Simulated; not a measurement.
# Ba2GdBi3Na3, PBE: a self-consistent calculation at fixed positions

Program: an electronic-structure code (development build), plane waves with its own PAW datasets. The cell is a crystal's, with a point defect. It was generated, and needn't be a real material.

## Input

Lengths are in Å, energies in eV and positions fractional. Keys for the starting density, mixing and convergence are left out.

```yaml
crystal:
  lattice:
    - [4.218036, 7.362799, 0.00365]
    - [-4.22595, 7.367368, -0.033179]
    - [0.021825, -0.010103, 5.00094]
  atoms:
    - { symbol: Ba, position: [0.432168, 0.597922, 0.96438] }
    - { symbol: Gd, position: [0.584683, 0.98685, 0.011783] }
    - { symbol: Ba, position: [0.998871, 0.418621, 0.984934] }
    - { symbol: Bi, position: [0.981423, 0.006075, 0.016578] }
    - { symbol: Na, position: [0.239242, 0.996921, 0.53231] }
    - { symbol: Na, position: [0.011945, 0.748021, 0.53804] }
    - { symbol: Na, position: [0.746432, 0.23787, 0.504937] }
    - { symbol: Bi, position: [0.64803, 0.665709, 0.486044] }
    - { symbol: Bi, position: [0.321392, 0.355854, 0.505441] }
kpoints:
  mp_grid: { grid: [3, 3, 4], shift: [0.5, 0.0, 0.5] }
magnetization:
  spin_polarized: false
scf:
  occupations: { method: fermi_dirac }
  lower_state_search: "off"
hamiltonian:
  pseudopotentials: { kind: paw }
  xc: pbe
basis:
  ecutwfc: 420
```

## Result

- Free energy: -62879.1344 eV per cell, -6986.5705 eV per atom (its zero depends on the PAW datasets)
- Energy extrapolated to zero smearing: -62878.6454 eV per cell
- Valence electrons: 110
- k-points at the start of the run: 18
- Spin: not polarised

Electrons near each atom are the smooth valence density's integral over a sphere (radii in Å: Ba 1.40, Gd 1.40, Bi 1.40, Na 1.40). The spheres may overlap, only waves up to 11 Å⁻¹ are summed, and the values aren't ionic charges.

| Atom | Electrons |
|---|---|
| Ba 1 | 7.40 |
| Gd 2 | 15.76 |
| Ba 3 | 7.37 |
| Bi 4 | 12.96 |
| Na 5 | 8.30 |
| Na 6 | 8.31 |
| Na 7 | 8.31 |
| Bi 8 | 13.01 |
| Bi 9 | 12.96 |

Long-wave Fourier components of the smooth valence density, as its integral over the cell times exp(-iG·r), in electrons:

| h k l | d, Å | Re | Im |
|---|---|---|---|
| 1 1 0 | 7.365 | -1.75 | 3.08 |
| 0 1 0 | 7.329 | 9.63 | 2.72 |
| 1 0 0 | 7.322 | -4.93 | 4.47 |
| 0 0 1 | 5.001 | -8.01 | 2.77 |
| 1 2 0 | 4.247 | 13.3 | -1.36 |
| 2 1 0 | 4.243 | 21.7 | 3.33 |
| 1 -1 0 | 4.222 | 11.2 | 5.73 |
| 0 1 -1 | 4.149 | 19.5 | 2.11 |
| 1 1 -1 | 4.145 | 0.03 | 1.22 |
| 1 0 1 | 4.140 | 6.70 | 8.58 |
| 1 1 1 | 4.130 | -0.96 | 3.58 |
| 1 0 -1 | 4.119 | -0.48 | 5.75 |
| 0 1 1 | 4.112 | 17.7 | -1.36 |
| 2 2 0 | 3.683 | 4.17 | -5.39 |

This state isn't known to be the ground state.
